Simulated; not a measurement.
# Nb2C2Se2, PBE: a self-consistent calculation at fixed positions

Program: an electronic-structure code (development build), plane waves with its own PAW datasets. The cell is a known structure type with other elements put in, then strained and with its atoms displaced. It was generated, and needn't be a real material.

## Input

Lengths are in Å, energies in eV and positions fractional. Keys for the starting density, mixing and convergence are left out.

```yaml
crystal:
  lattice:
    - [-0.013466, 0.078298, 4.613378]
    - [3.331265, -0.019234, -0.00967]
    - [1.638114, 5.894604, -2.211398]
  atoms:
    - { symbol: Nb, position: [0.644393, 0.850235, 0.246265] }
    - { symbol: Nb, position: [0.379431, 0.132772, 0.762867] }
    - { symbol: C, position: [0.237451, 0.515081, 0.007663] }
    - { symbol: C, position: [0.778143, 0.48703, 0.999692] }
    - { symbol: Se, position: [0.228571, 0.782336, 0.430072] }
    - { symbol: Se, position: [0.792272, 0.214945, 0.58232] }
kpoints:
  mp_grid: { grid: [4, 6, 3], shift: [0.5, 0.5, 0.0] }
magnetization:
  spin_polarized: false
scf:
  occupations: { method: fermi_dirac }
  lower_state_search: "off"
hamiltonian:
  pseudopotentials: { kind: paw }
  xc: pbe
basis:
  ecutwfc: 420
```

## Result

- Free energy: -20541.9666 eV per cell, -3423.6611 eV per atom (its zero depends on the PAW datasets)
- Energy extrapolated to zero smearing: -20541.9507 eV per cell
- Valence electrons: 66
- k-points at the start of the run: 36
- Spin: not polarised

Electrons near each atom are the smooth valence density's integral over a sphere (radii in Å: Nb 1.40, C 1.06, Se 1.40). The spheres may overlap, only waves up to 11 Å⁻¹ are summed, and the values aren't ionic charges.

| Atom | Electrons |
|---|---|
| Nb 1 | 11.42 |
| Nb 2 | 11.44 |
| C 3 | 3.32 |
| C 4 | 3.34 |
| Se 5 | 15.35 |
| Se 6 | 15.35 |

Long-wave Fourier components of the smooth valence density, as its integral over the cell times exp(-iG·r), in electrons:

| h k l | d, Å | Re | Im |
|---|---|---|---|
| 0 0 1 | 5.941 | -17.2 | 0.79 |
| 1 0 0 | 4.349 | -6.44 | 0.55 |
| 1 0 -1 | 4.251 | -6.03 | 0.44 |
| 0 1 0 | 3.217 | 8.98 | 0.56 |
| 0 1 1 | 3.198 | 12.7 | 0.26 |
| 1 0 1 | 3.056 | -3.61 | 0.40 |
| 0 0 2 | 2.970 | 3.72 | -0.42 |
| 1 0 -2 | 2.955 | -6.10 | -0.32 |
| 1 -1 -1 | 2.707 | 7.65 | 0.48 |
| 1 1 0 | 2.693 | 8.23 | -0.90 |
| 0 1 -1 | 2.564 | -24.2 | -1.32 |
| 0 1 2 | 2.535 | -22.5 | 1.12 |
| 1 -1 0 | 2.491 | -16.5 | 1.11 |
| 1 1 1 | 2.463 | -17.9 | 1.66 |

This state isn't known to be the ground state.
